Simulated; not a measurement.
# LiSr2F3, PBE: a self-consistent calculation at fixed positions

Program: an electronic-structure code (development build), plane waves with its own PAW datasets. The cell is a known structure type with other elements put in, at an estimated volume. It was generated, and needn't be a real material.

## Input

Lengths are in Å, energies in eV and positions fractional. Keys for the starting density, mixing and convergence are left out.

```yaml
crystal:
  lattice:
    - [0.0, 4.108472, 0.0]
    - [3.646266, 0.0, 0.0]
    - [1.823133, 2.054236, -6.624294]
  atoms:
    - { symbol: Li, position: [0.5, 0.0, 0.0] }
    - { symbol: Sr, position: [0.14752, 0.64752, 0.70496] }
    - { symbol: Sr, position: [0.85248, 0.35248, 0.29504] }
    - { symbol: F, position: [0.34021, 0.84021, 0.31958] }
    - { symbol: F, position: [0.65979, 0.15979, 0.68042] }
    - { symbol: F, position: [0.0, 0.0, 0.0] }
kpoints:
  mp_grid: { grid: [5, 5, 3], shift: [0.5, 0.0, 0.5] }
magnetization:
  spin_polarized: false
scf:
  occupations: { method: fermi_dirac }
  lower_state_search: "off"
hamiltonian:
  pseudopotentials: { kind: paw }
  xc: pbe
basis:
  ecutwfc: 420
```

## Result

- Free energy: -9725.1961 eV per cell, -1620.8660 eV per atom (its zero depends on the PAW datasets)
- Energy extrapolated to zero smearing: -9725.1502 eV per cell
- Valence electrons: 44
- k-points at the start of the run: 38
- Spin: not polarised

Electrons near each atom are the smooth valence density's integral over a sphere (radii in Å: Li 1.40, Sr 1.40, F 0.96). The spheres may overlap, only waves up to 11 Å⁻¹ are summed, and the values aren't ionic charges.

| Atom | Electrons |
|---|---|
| Li 1 | 3.05 |
| Sr 2 | 8.06 |
| Sr 3 | 8.06 |
| F 4 | 6.68 |
| F 5 | 6.68 |
| F 6 | 6.70 |

Long-wave Fourier components of the smooth valence density, as its integral over the cell times exp(-iG·r), in electrons:

| h k l | d, Å | Re | Im |
|---|---|---|---|
| 0 0 1 | 6.624 | -0.80 | 0.00 |
| 1 0 0 | 3.924 | 4.50 | 0.00 |
| 1 0 1 | 3.924 | 4.50 | 0.00 |
| 0 1 0 | 3.516 | 7.47 | 0.00 |
| 0 1 1 | 3.516 | 7.47 | 0.00 |
| 0 0 2 | 3.312 | -8.26 | 0.00 |
| 1 0 2 | 3.008 | 5.81 | 0.00 |
| 1 0 -1 | 3.008 | 5.81 | 0.00 |
| 0 1 2 | 2.812 | 4.55 | 0.00 |
| 0 1 -1 | 2.812 | 4.55 | 0.00 |
| 1 1 1 | 2.727 | -15.1 | 0.00 |
| 1 -1 0 | 2.727 | -15.1 | 0.00 |
| 1 1 0 | 2.522 | 9.58 | 0.00 |
| 1 1 2 | 2.522 | 9.58 | 0.00 |

This state isn't known to be the ground state.
